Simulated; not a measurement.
# Rb2PtBr6, a composed functional: a self-consistent calculation at fixed positions

Program: an electronic-structure code (development build), plane waves with its own PAW datasets. The cell is a known structure type with other elements put in, then strained and with its atoms displaced. It was generated, and needn't be a real material.

## Input

Lengths are in Å, energies in eV and positions fractional. Keys for the starting density, mixing and convergence are left out.

```yaml
crystal:
  lattice:
    - [-0.09031, 5.114665, 5.183031]
    - [4.918865, 0.135989, 4.956733]
    - [5.042068, 5.01157, 0.012785]
  atoms:
    - { symbol: Rb, position: [0.22996, 0.267126, 0.27684] }
    - { symbol: Rb, position: [0.770357, 0.747395, 0.746004] }
    - { symbol: Pt, position: [0.053252, 0.970209, 0.95109] }
    - { symbol: Br, position: [0.754942, 0.253443, 0.20962] }
    - { symbol: Br, position: [0.251282, 0.756022, 0.236692] }
    - { symbol: Br, position: [0.230758, 0.735001, 0.798068] }
    - { symbol: Br, position: [0.7591, 0.228615, 0.766475] }
    - { symbol: Br, position: [0.264026, 0.25138, 0.724316] }
    - { symbol: Br, position: [0.745574, 0.772156, 0.239032] }
kpoints:
  mp_grid: { grid: [2, 2, 2], shift: [0, 0, 0] }
magnetization:
  spin_polarized: false
scf:
  occupations: { method: fermi_dirac }
hamiltonian:
  pseudopotentials: { kind: paw }
  xc:
    exchange: pbe
    correlation: pbe
    exx: [{ coeff: 0.38, omega: 1.05 }, { coeff: 0.132 }]
basis:
  ecutwfc: 420
```

## Result

The hybrid ran on the mesh above. Its free energy and density were then corrected to a 3×3×3 mesh, by adding the change that a PBE run showed between the two meshes.

- Free energy: -35783.4501 eV per cell, -3975.9389 eV per atom (its zero depends on the PAW datasets)
- Valence electrons: 78
- k-points at the start of the run: 8
- Spin: not polarised

Electrons near each atom are the smooth valence density's integral over a sphere (radii in Å: Rb 1.40, Pt 1.40, Br 1.40). The spheres may overlap, only waves up to 11 Å⁻¹ are summed, and the values aren't ionic charges.

| Atom | Electrons |
|---|---|
| Rb 1 | 7.47 |
| Rb 2 | 7.47 |
| Pt 3 | 17.54 |
| Br 4 | 6.10 |
| Br 5 | 6.15 |
| Br 6 | 7.07 |
| Br 7 | 6.16 |
| Br 8 | 6.10 |
| Br 9 | 6.05 |

Long-wave Fourier components of the smooth valence density, as its integral over the cell times exp(-iG·r), in electrons:

| h k l | d, Å | Re | Im |
|---|---|---|---|
| 1 0 0 | 5.965 | 17.0 | -4.85 |
| 1 1 1 | 5.826 | 18.2 | 2.41 |
| 0 0 1 | 5.805 | 16.9 | 4.45 |
| 0 1 0 | 5.619 | 15.2 | 2.73 |
| 1 1 0 | 5.056 | 11.7 | 0.47 |
| 0 1 1 | 5.022 | 10.3 | 9.19 |
| 1 0 1 | 4.991 | 11.6 | 2.05 |
| 1 0 -1 | 3.641 | 12.7 | -6.37 |
| 2 1 1 | 3.640 | 14.6 | -2.31 |
| 1 1 2 | 3.554 | 13.7 | 4.36 |
| 1 -1 0 | 3.526 | 12.7 | -4.84 |
| 1 2 1 | 3.490 | 13.7 | 2.68 |
| 0 1 -1 | 3.470 | 14.3 | 0.14 |
| 2 1 0 | 3.119 | 9.58 | -4.95 |

This state isn't known to be the ground state.
